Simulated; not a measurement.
# Mn3C2, r2SCAN: a self-consistent calculation at fixed positions

Program: an electronic-structure code (development build), plane waves with its own PAW datasets. The system is an isolated atom, molecule or cluster in a periodic box.

## Input

Lengths are in Å, energies in eV and positions fractional. Keys for the starting density, mixing and convergence are left out.

```yaml
crystal:
  lattice:
    - [12.918583, 0.0, 0.0]
    - [0.0, 11.709919, 0.0]
    - [0.0, 0.0, 10.382964]
  atoms:
    - { symbol: Mn, position: [0.528421731, 0.434000622, 0.471710909], spin: 4.5 }
    - { symbol: C, position: [0.387391044, 0.368503686, 0.428513063] }
    - { symbol: Mn, position: [0.334026432, 0.524021399, 0.415598873], spin: 4.5 }
    - { symbol: C, position: [0.665973568, 0.502574808, 0.520196202] }
    - { symbol: Mn, position: [0.597219016, 0.631496314, 0.584401127], spin: 4.5 }
kpoints:
  mp_grid: { grid: [1, 1, 1], shift: [0.0, 0.0, 0.0] }
magnetization:
  spin_polarized: true
scf:
  occupations: { method: fermi_dirac }
hamiltonian:
  pseudopotentials: { kind: paw }
  xc: r2scan
basis:
  ecutwfc: 500
```

## Result

- Free energy: -12202.7567 eV per cell, -2440.5513 eV per atom (its zero depends on the PAW datasets)
- Energy extrapolated to zero smearing: -12202.7543 eV per cell
- Valence electrons: 53
- k-points at the start of the run: 1
- Spin: collinear
- Total spin moment of the cell: about 11.0 μB

Electrons near each atom are the smooth valence density's integral over a sphere (radii in Å: Mn 1.40, C 1.06). The spheres may overlap, only waves up to 11 Å⁻¹ are summed, and the values aren't ionic charges. The spin moments are the program's own, from other spheres that don't overlap.

| Atom | Electrons | Spin moment, μB |
|---|---|---|
| Mn 1 | 14.25 | 3.51 |
| C 2 | 3.42 | -0.89 |
| Mn 3 | 13.97 | 3.64 |
| C 4 | 3.49 | -0.80 |
| Mn 5 | 14.10 | 3.44 |

Long-wave Fourier components of the smooth valence density, as its integral over the cell times exp(-iG·r), in electrons:

| h k l | d, Å | Re | Im |
|---|---|---|---|
| 1 0 0 | 12.919 | -38.6 | -0.75 |
| 0 1 0 | 11.710 | -44.0 | 3.95 |
| 0 0 1 | 10.383 | -46.4 | -3.78 |
| 1 1 0 | 8.676 | 26.4 | 0.71 |
| 1 -1 0 | 8.676 | 36.6 | 4.31 |
| 1 0 1 | 8.093 | 22.9 | 1.26 |
| 1 0 -1 | 8.093 | 45.3 | -1.28 |
| 0 1 1 | 7.769 | 32.4 | 2.48 |
| 0 1 -1 | 7.769 | 45.0 | -7.62 |
| 1 1 1 | 6.658 | -9.19 | -6.15 |
| 1 1 -1 | 6.658 | -38.6 | 4.80 |
| 1 -1 1 | 6.658 | -28.4 | -1.54 |
| 1 -1 -1 | 6.658 | -36.0 | -3.06 |
| 2 0 0 | 6.459 | 9.40 | -5.02 |

This state isn't known to be the ground state.
